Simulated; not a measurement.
# Na2Nb2O6, a composed functional: a self-consistent calculation at fixed positions

Program: an electronic-structure code (development build), plane waves with its own PAW datasets. The cell is strained, with displaced atoms. It was generated, and needn't be a real material.

## Input

Lengths are in Å, energies in eV and positions fractional. Keys for the starting density, mixing and convergence are left out.

```yaml
crystal:
  lattice:
    - [3.836924, -0.029009, -3.831066]
    - [-0.000409, 3.836588, 0.0286]
    - [3.854857, 0.02819, 3.849]
  atoms:
    - { symbol: Na, position: [0.001338, 0.00918, 0.980041] }
    - { symbol: Na, position: [0.503759, 0.989075, 0.508186] }
    - { symbol: Nb, position: [0.99043, 0.485923, 0.50612] }
    - { symbol: Nb, position: [0.50793, 0.496999, 0.023969] }
    - { symbol: O, position: [0.257738, 0.528913, 0.249825] }
    - { symbol: O, position: [0.775305, 0.485721, 0.74101] }
    - { symbol: O, position: [0.23975, 0.54152, 0.754267] }
    - { symbol: O, position: [0.742772, 0.491972, 0.263055] }
    - { symbol: O, position: [0.004058, 0.976822, 0.49284] }
    - { symbol: O, position: [0.501954, 0.984603, 0.007032] }
kpoints:
  mp_grid: { grid: [4, 5, 4], shift: [0.0, 0.0, 0.0] }
magnetization:
  spin_polarized: false
scf:
  occupations: { method: fermi_dirac }
  lower_state_search: "off"
hamiltonian:
  pseudopotentials: { kind: paw }
  xc: { exchange: pbe, correlation: pbe }
basis:
  ecutwfc: 420
```

## Result

- Free energy: -15490.0976 eV per cell, -1549.0098 eV per atom (its zero depends on the PAW datasets)
- Energy extrapolated to zero smearing: -15490.0976 eV per cell
- Valence electrons: 80
- k-points at the start of the run: 42
- Spin: not polarised

Electrons near each atom are the smooth valence density's integral over a sphere (radii in Å: Na 1.40, Nb 1.40, O 0.95). The spheres may overlap, only waves up to 11 Å⁻¹ are summed, and the values aren't ionic charges.

| Atom | Electrons |
|---|---|
| Na 1 | 8.28 |
| Na 2 | 8.27 |
| Nb 3 | 13.05 |
| Nb 4 | 12.62 |
| O 5 | 5.85 |
| O 6 | 5.92 |
| O 7 | 5.79 |
| O 8 | 5.93 |
| O 9 | 5.85 |
| O 10 | 5.85 |

Long-wave Fourier components of the smooth valence density, as the integral over the cell of the density times exp(-iG·r), in electrons:

| h k l | d, Å | Re | Im |
|---|---|---|---|
| 0 0 1 | 5.447 | -0.81 | -0.17 |
| 1 0 0 | 5.422 | 0.75 | 1.00 |
| 1 0 1 | 3.846 | -12.1 | 2.76 |
| 1 0 -1 | 3.840 | -12.3 | -4.74 |
| 0 1 0 | 3.836 | -12.0 | 1.99 |
| 0 1 1 | 3.152 | 0.46 | 1.11 |
| 1 -1 0 | 3.148 | -3.33 | 0.30 |
| 0 1 -1 | 3.121 | 0.65 | -2.13 |
| 1 1 0 | 3.116 | 2.17 | -1.98 |
| 1 -1 -1 | 2.734 | 16.3 | 3.57 |
| 0 0 2 | 2.724 | 15.7 | -0.93 |
| 1 -1 1 | 2.716 | 16.0 | -1.47 |
| 1 1 1 | 2.716 | 16.0 | -1.10 |
| 2 0 0 | 2.711 | 16.3 | 0.23 |

This state isn't known to be the ground state.
